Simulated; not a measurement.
# Er4As4Te4, r2SCAN: a self-consistent calculation at fixed positions

Program: an electronic-structure code (development build), plane waves with its own PAW datasets. The cell is a known structure type with other elements put in, at an estimated volume. It was generated, and needn't be a real material.

## Input

Lengths are in Å, energies in eV and positions fractional. Keys for the starting density, mixing and convergence are left out.

```yaml
crystal:
  lattice:
    - [7.380325, 0.0, 0.0]
    - [0.0, 3.954146, 0.0]
    - [0.0, 0.0, 9.682827]
  atoms:
    - { symbol: Er, position: [0.22858, 0.25, 0.34132] }
    - { symbol: Er, position: [0.27142, 0.75, 0.84132] }
    - { symbol: Er, position: [0.72858, 0.25, 0.15868] }
    - { symbol: Er, position: [0.77142, 0.75, 0.65868] }
    - { symbol: As, position: [0.09515, 0.25, 0.03922] }
    - { symbol: As, position: [0.40485, 0.75, 0.53922] }
    - { symbol: As, position: [0.59515, 0.25, 0.46078] }
    - { symbol: As, position: [0.90485, 0.75, 0.96078] }
    - { symbol: Te, position: [0.08657, 0.25, 0.64842] }
    - { symbol: Te, position: [0.41343, 0.75, 0.14842] }
    - { symbol: Te, position: [0.58657, 0.25, 0.85158] }
    - { symbol: Te, position: [0.91343, 0.75, 0.35158] }
kpoints:
  mp_grid: { grid: [3, 5, 2], shift: [0.0, 0.5, 0.0] }
magnetization:
  spin_polarized: false
scf:
  occupations: { method: fermi_dirac }
  lower_state_search: standard
hamiltonian:
  pseudopotentials: { kind: paw }
  xc: r2scan
basis:
  ecutwfc: 500
```

## Result

- Free energy: -95838.4338 eV per cell, -7986.5361 eV per atom (its zero depends on the PAW datasets)
- Energy extrapolated to zero smearing: -95837.6987 eV per cell
- Valence electrons: 212
- k-points at the start of the run: 12
- Spin: not polarised

Electrons near each atom are the smooth valence density's integral over a sphere (radii in Å: Er 1.40, As 1.40, Te 1.40). The spheres may overlap, only waves up to 11 Å⁻¹ are summed, and the values aren't ionic charges.

| Atom | Electrons |
|---|---|
| Er 1 | 20.00 |
| Er 2 | 20.00 |
| Er 3 | 20.00 |
| Er 4 | 20.00 |
| As 5 | 14.11 |
| As 6 | 14.11 |
| As 7 | 14.11 |
| As 8 | 14.11 |
| Te 9 | 14.28 |
| Te 10 | 14.28 |
| Te 11 | 14.28 |
| Te 12 | 14.28 |

Long-wave Fourier components of the smooth valence density, as its integral over the cell times exp(-iG·r), in electrons:

| h k l | d, Å | Re | Im |
|---|---|---|---|
| 1 0 1 | 5.870 | 9.13 | 0.00 |
| 1 0 -1 | 5.870 | 9.13 | 0.00 |
| 0 0 2 | 4.841 | -0.38 | 0.00 |
| 1 0 2 | 4.048 | 25.8 | 0.00 |
| 1 0 -2 | 4.048 | -25.8 | 0.00 |
| 2 0 0 | 3.690 | -25.7 | 0.00 |
| 0 1 1 | 3.661 | -30.3 | 0.00 |
| 0 1 -1 | 3.661 | 30.3 | 0.00 |
| 2 0 1 | 3.448 | 6.16 | 0.00 |
| 2 0 -1 | 3.448 | -6.16 | 0.00 |
| 1 1 1 | 3.279 | 22.1 | 0.00 |
| 1 1 -1 | 3.279 | 22.1 | 0.00 |
| 1 -1 1 | 3.279 | -22.1 | 0.00 |
| 1 -1 -1 | 3.279 | -22.1 | 0.00 |

This state isn't known to be the ground state.
